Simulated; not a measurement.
# Si2As2Ta2, LDA with spin-orbit coupling: a self-consistent calculation at fixed positions

Program: an electronic-structure code (development build), plane waves with its own PAW datasets. The cell is strained, with displaced atoms. It was generated, and needn't be a real material.

## Input

Lengths are in Å, energies in eV and positions fractional. Keys for the starting density, mixing and convergence are left out.

```yaml
crystal:
  lattice:
    - [3.510933, -0.000738, -0.003681]
    - [-0.000738, 3.520491, 0.008136]
    - [-0.008266, 0.01827, 7.911798]
  atoms:
    - { symbol: Si, position: [0.988511, 0.942795, 0.995787] }
    - { symbol: Si, position: [0.482022, 0.484881, 0.973621] }
    - { symbol: As, position: [0.548709, 0.056339, 0.60429] }
    - { symbol: As, position: [0.053246, 0.619787, 0.429046] }
    - { symbol: Ta, position: [0.548844, 0.006639, 0.271506] }
    - { symbol: Ta, position: [0.970486, 0.539766, 0.732004] }
kpoints:
  mp_grid: { grid: [5, 5, 3], shift: [0.5, 0.0, 0.5] }
magnetization:
  noncollinear: true
  spin_orbit: true
scf:
  occupations: { method: fermi_dirac }
hamiltonian:
  pseudopotentials: { kind: paw_fr }
  xc: lda
basis:
  ecutwfc: 420
```

## Result

- Free energy: -30174.7975 eV per cell, -5029.1329 eV per atom (its zero depends on the PAW datasets)
- Energy extrapolated to zero smearing: -30174.7722 eV per cell
- Valence electrons: 64
- k-points at the start of the run: 38
- Spin: spinor wavefunctions, with every site's spin moment under 0.01 μB

Electrons near each atom are the smooth valence density's integral over a sphere (radii in Å: Si 1.40, As 1.40, Ta 1.40). The spheres may overlap, only waves up to 11 Å⁻¹ are summed, and the values aren't ionic charges.

| Atom | Electrons |
|---|---|
| Si 1 | 3.70 |
| Si 2 | 3.70 |
| As 3 | 14.51 |
| As 4 | 14.52 |
| Ta 5 | 11.23 |
| Ta 6 | 11.61 |

Long-wave Fourier components of the smooth valence density, as its integral over the cell times exp(-iG·r), in electrons:

| h k l | d, Å | Re | Im |
|---|---|---|---|
| 0 0 1 | 7.912 | -20.0 | 3.17 |
| 0 0 2 | 3.956 | -2.55 | -1.08 |
| 0 1 0 | 3.521 | 2.36 | 5.82 |
| 1 0 0 | 3.511 | 0.21 | 3.48 |
| 0 1 1 | 3.222 | 2.17 | -8.19 |
| 1 0 -1 | 3.212 | 1.76 | -2.97 |
| 0 1 -1 | 3.211 | -4.43 | 1.36 |
| 1 0 1 | 3.207 | -3.46 | 3.18 |
| 0 0 3 | 2.637 | 6.68 | -0.26 |
| 0 1 2 | 2.636 | -9.73 | -8.89 |
| 1 0 -2 | 2.629 | -1.91 | -16.2 |
| 0 1 -2 | 2.624 | 5.60 | 13.2 |
| 1 0 2 | 2.623 | 7.79 | 8.53 |
| 1 -1 0 | 2.486 | -25.3 | -4.96 |

This state isn't known to be the ground state.
